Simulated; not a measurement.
# Er2O8Bi4Cl2N, a composed functional: a self-consistent calculation at fixed positions

Program: an electronic-structure code (development build), plane waves with its own PAW datasets. The cell is a crystal's, with a point defect. It was generated, and needn't be a real material.

## Input

Lengths are in Å, energies in eV and positions fractional. Keys for the starting density, mixing and convergence are left out.

```yaml
crystal:
  lattice:
    - [7.857735, 0.080911, -0.033644]
    - [0.040456, 3.88485, -0.004874]
    - [3.889993, 0.029191, 9.136698]
  atoms:
    - { symbol: Er, position: [0.033616, 0.940825, 0.990758], spin: 3.0 }
    - { symbol: Er, position: [0.52653, 0.964234, 0.998992], spin: 3.0 }
    - { symbol: O, position: [0.320393, 0.011526, 0.830727] }
    - { symbol: O, position: [0.821309, 0.971204, 0.843758] }
    - { symbol: O, position: [0.097233, 0.527335, 0.823315] }
    - { symbol: O, position: [0.59072, 0.552769, 0.823989] }
    - { symbol: O, position: [0.16137, 0.969305, 0.146659] }
    - { symbol: O, position: [0.699403, 0.029356, 0.155179] }
    - { symbol: O, position: [0.419543, 0.464803, 0.135033] }
    - { symbol: O, position: [0.925381, 0.471648, 0.131095] }
    - { symbol: Bi, position: [0.393319, 0.571525, 0.733811] }
    - { symbol: Bi, position: [0.866967, 0.490549, 0.745367] }
    - { symbol: Bi, position: [0.081848, 0.519708, 0.288119] }
    - { symbol: Bi, position: [0.620018, 0.548058, 0.28218] }
    - { symbol: Cl, position: [0.253033, 0.013537, 0.495665] }
    - { symbol: Cl, position: [0.777051, 0.982812, 0.496291] }
    - { symbol: "N", position: [0.027169, 0.769715, 0.49659] }
kpoints:
  mp_grid: { grid: [3, 5, 2], shift: [0.0, 0.5, 0.5] }
magnetization:
  spin_polarized: true
scf:
  occupations: { method: fermi_dirac }
hamiltonian:
  pseudopotentials: { kind: paw }
  xc: { exchange: pbe, correlation: lda }
total_charge: -1
basis:
  ecutwfc: 420
```

## Result

- Free energy: -81491.3030 eV per cell, -4793.6061 eV per atom (its zero depends on the PAW datasets)
- Energy extrapolated to zero smearing: -81491.2107 eV per cell
- Valence electrons: 172
- k-points at the start of the run: 15
- Spin: collinear
- Total spin moment of the cell: about 5.9 μB

Electrons near each atom are the smooth valence density's integral over a sphere (radii in Å: Er 1.40, O 0.95, Bi 1.40, Cl 1.28, N 1.02). The spheres may overlap, only waves up to 11 Å⁻¹ are summed, and the values aren't ionic charges. The spin moments are the program's own, from other spheres that don't overlap.

| Atom | Electrons | Spin moment, μB |
|---|---|---|
| Er 1 | 20.12 | 2.77 |
| Er 2 | 20.00 | 2.67 |
| O 3 | 5.85 | 0.01 |
| O 4 | 5.83 | 0.01 |
| O 5 | 5.78 | 0.02 |
| O 6 | 5.88 | 0.01 |
| O 7 | 5.74 | 0.04 |
| O 8 | 5.69 | 0.01 |
| O 9 | 5.64 | 0.02 |
| O 10 | 5.71 | 0.03 |
| Bi 11 | 13.16 | 0.00 |
| Bi 12 | 13.07 | 0.00 |
| Bi 13 | 12.81 | 0.00 |
| Bi 14 | 12.68 | 0.00 |
| Cl 15 | 6.25 | 0.01 |
| Cl 16 | 6.28 | 0.03 |
| N 17 | 4.71 | 0.14 |

Long-wave Fourier components of the smooth valence density, as its integral over the cell times exp(-iG·r), in electrons:

| h k l | d, Å | Re | Im |
|---|---|---|---|
| 0 0 1 | 9.153 | 41.8 | 3.75 |
| 1 0 0 | 7.242 | 7.16 | 2.42 |
| 1 0 1 | 7.197 | -2.74 | -2.74 |
| 1 0 -1 | 4.839 | -5.88 | 3.47 |
| 1 0 2 | 4.800 | 4.13 | -1.39 |
| 0 0 2 | 4.577 | -7.04 | 6.42 |
| 2 0 1 | 3.928 | -1.52 | -13.1 |
| 0 1 0 | 3.884 | 4.24 | 22.6 |
| 2 0 0 | 3.621 | 28.8 | -11.2 |
| 2 0 2 | 3.599 | 33.5 | -9.07 |
| 0 1 -1 | 3.579 | 30.8 | 4.71 |
| 0 1 1 | 3.573 | 22.6 | 4.34 |
| 1 1 0 | 3.452 | 1.91 | -0.64 |
| 1 1 1 | 3.444 | 3.85 | 2.52 |

This state isn't known to be the ground state. An open f shell has many self-consistent states, and a run often ends in a higher one.
